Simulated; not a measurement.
# Tm3SnS3Ga2, r2SCAN: a self-consistent calculation at fixed positions

Program: an electronic-structure code (development build), plane waves with its own PAW datasets. The cell is a slab in vacuum. It was generated, and needn't be a real material.

## Input

Lengths are in Å, energies in eV and positions fractional. Keys for the starting density, mixing and convergence are left out.

```yaml
crystal:
  lattice:
    - [7.11163, 0.0, 0.0]
    - [0.145606, -12.894819, 0.0]
    - [0.0, 0.0, 12.546584]
  atoms:
    - { symbol: Tm, position: [0.684576, 0.261661, 0.124575] }
    - { symbol: Tm, position: [0.151098, 0.185385, 0.109718] }
    - { symbol: Tm, position: [0.494624, 0.019539, 0.152672] }
    - { symbol: Sn, position: [0.469506, 0.454148, 0.022836] }
    - { symbol: S, position: [0.354795, 0.59729, 0.11911] }
    - { symbol: S, position: [0.870519, 0.85587, 0.04649] }
    - { symbol: S, position: [0.17668, 0.949087, 0.022496] }
    - { symbol: Ga, position: [0.974052, 0.633518, 0.128937] }
    - { symbol: Ga, position: [0.450802, 0.802891, 0.05895] }
kpoints:
  mp_grid: { grid: [3, 2, 1], shift: [0.0, 0.5, 0.0] }
magnetization:
  spin_polarized: false
scf:
  occupations: { method: fermi_dirac }
  lower_state_search: standard
hamiltonian:
  pseudopotentials: { kind: paw }
  xc: r2scan
basis:
  ecutwfc: 500
```

## Result

- Free energy: -55097.3367 eV per cell, -6121.9263 eV per atom (its zero depends on the PAW datasets)
- Energy extrapolated to zero smearing: -55096.8005 eV per cell
- Valence electrons: 127
- k-points at the start of the run: 3
- Spin: not polarised

Electrons near each atom are the smooth valence density's integral over a sphere (radii in Å: Tm 1.40, Sn 1.40, S 1.32, Ga 1.40). The spheres may overlap, only waves up to 11 Å⁻¹ are summed, and the values aren't ionic charges.

| Atom | Electrons |
|---|---|
| Tm 1 | 20.81 |
| Tm 2 | 20.78 |
| Tm 3 | 20.81 |
| Sn 4 | 12.20 |
| S 5 | 5.26 |
| S 6 | 5.01 |
| S 7 | 5.11 |
| Ga 8 | 11.46 |
| Ga 9 | 11.57 |

Long-wave Fourier components of the smooth valence density, as its integral over the cell times exp(-iG·r), in electrons:

| h k l | d, Å | Re | Im |
|---|---|---|---|
| 0 1 0 | 12.895 | 16.3 | -18.1 |
| 0 0 1 | 12.547 | 95.2 | -70.0 |
| 0 1 1 | 8.992 | -7.31 | -24.6 |
| 0 1 -1 | 8.992 | 25.0 | 3.74 |
| 1 0 0 | 7.111 | -26.2 | -7.66 |
| 0 2 0 | 6.447 | -10.1 | -11.4 |
| 0 0 2 | 6.273 | 26.1 | -92.4 |
| 1 1 0 | 6.257 | -2.71 | -4.57 |
| 1 -1 0 | 6.197 | -13.2 | -10.6 |
| 1 0 1 | 6.187 | -19.7 | 5.16 |
| 1 0 -1 | 6.187 | -18.8 | -21.2 |
| 0 2 1 | 5.735 | -26.5 | 5.71 |
| 0 2 -1 | 5.735 | 8.57 | -11.0 |
| 0 1 2 | 5.641 | -26.8 | -9.51 |

This state isn't known to be the ground state.
